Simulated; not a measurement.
# CoO3Ca2GaMn3N, r2SCAN +U: a self-consistent calculation at fixed positions

Program: an electronic-structure code (development build), plane waves with its own PAW datasets. The cell is a stack of two films. It was generated, and needn't be a real material.

## Input

Lengths are in Å, energies in eV and positions fractional. Keys for the starting density, mixing and convergence are left out.

```yaml
crystal:
  lattice:
    - [3.722277, -0.004404, -0.041046]
    - [0.104863, -3.66968, 0.003858]
    - [-0.160388, -0.01942, 14.135349]
  atoms:
    - { symbol: Co, position: [0.767626, 0.058033, 0.337556], spin: 3.0 }
    - { symbol: O, position: [0.26296, 0.603565, 0.330653] }
    - { symbol: O, position: [0.844818, 0.15336, 0.217309] }
    - { symbol: Ca, position: [0.314826, 0.626569, 0.18744] }
    - { symbol: Ca, position: [0.340493, 0.65973, 0.473459] }
    - { symbol: O, position: [0.870435, 0.1967, 0.431204] }
    - { symbol: Ga, position: [0.080178, 0.234786, 0.71782] }
    - { symbol: Mn, position: [0.592857, 0.741342, 0.72239], spin: 4.5 }
    - { symbol: Mn, position: [0.556987, 0.275542, 0.882246], spin: 4.5 }
    - { symbol: Mn, position: [0.089115, 0.705058, 0.891788], spin: 4.5 }
    - { symbol: "N", position: [0.551556, 0.736071, 0.887391] }
kpoints:
  mp_grid: { grid: [5, 5, 2], shift: [0.5, 0.5, 0.5] }
magnetization:
  spin_polarized: true
scf:
  occupations: { method: fermi_dirac }
hamiltonian:
  pseudopotentials: { kind: paw }
  xc: r2scan
  hubbard:
    projectors: all-electron-ortho-atomic
    sites:
      - { species: Co, l: d, u: 5.51, j: 0.99 }
      - { species: Mn, l: d, u: 3.44, j: 0.62 }
basis:
  ecutwfc: 500
```

## Result

- Free energy: -26363.0846 eV per cell, -2396.6441 eV per atom (its zero depends on the PAW datasets)
- Energy extrapolated to zero smearing: -26363.0439 eV per cell
- Valence electrons: 118
- k-points at the start of the run: 25
- Spin: collinear
- Total spin moment of the cell: about 7.6 μB

Electrons near each atom are the smooth valence density's integral over a sphere (radii in Å: Co 1.39, O 0.95, Ca 1.40, Ga 1.40, Mn 1.40, N 1.02). The spheres may overlap, only waves up to 11 Å⁻¹ are summed, and the values aren't ionic charges. The spin moments are the program's own, from other spheres that don't overlap.

| Atom | Electrons | Spin moment, μB |
|---|---|---|
| Co 1 | 18.34 | 2.24 |
| O 2 | 5.69 | 0.19 |
| O 3 | 5.70 | 0.11 |
| Ca 4 | 8.59 | 0.00 |
| Ca 5 | 8.58 | 0.00 |
| O 6 | 6.06 | 0.22 |
| Ga 7 | 12.13 | -0.16 |
| Mn 8 | 14.14 | 3.91 |
| Mn 9 | 15.27 | -3.03 |
| Mn 10 | 15.11 | 3.17 |
| N 11 | 5.42 | -0.04 |

Long-wave Fourier components of the smooth valence density, as its integral over the cell times exp(-iG·r), in electrons:

| h k l | d, Å | Re | Im |
|---|---|---|---|
| 0 0 1 | 14.133 | -0.70 | 11.0 |
| 0 0 2 | 7.066 | -29.1 | 40.4 |
| 0 0 3 | 4.711 | -0.94 | 2.75 |
| 1 0 0 | 3.720 | -4.20 | 5.38 |
| 0 1 0 | 3.670 | -0.03 | 4.39 |
| 1 0 -1 | 3.617 | -9.07 | 1.72 |
| 1 0 1 | 3.578 | 1.05 | -11.2 |
| 0 1 1 | 3.554 | -13.4 | -5.02 |
| 0 1 -1 | 3.549 | -2.42 | 13.0 |
| 0 0 4 | 3.533 | -12.1 | 26.0 |
| 1 0 -2 | 3.323 | 8.77 | -5.69 |
| 1 0 2 | 3.262 | -10.4 | -9.39 |
| 0 1 2 | 3.260 | -4.51 | 7.44 |
| 0 1 -2 | 3.253 | -7.62 | -0.95 |

This state isn't known to be the ground state.
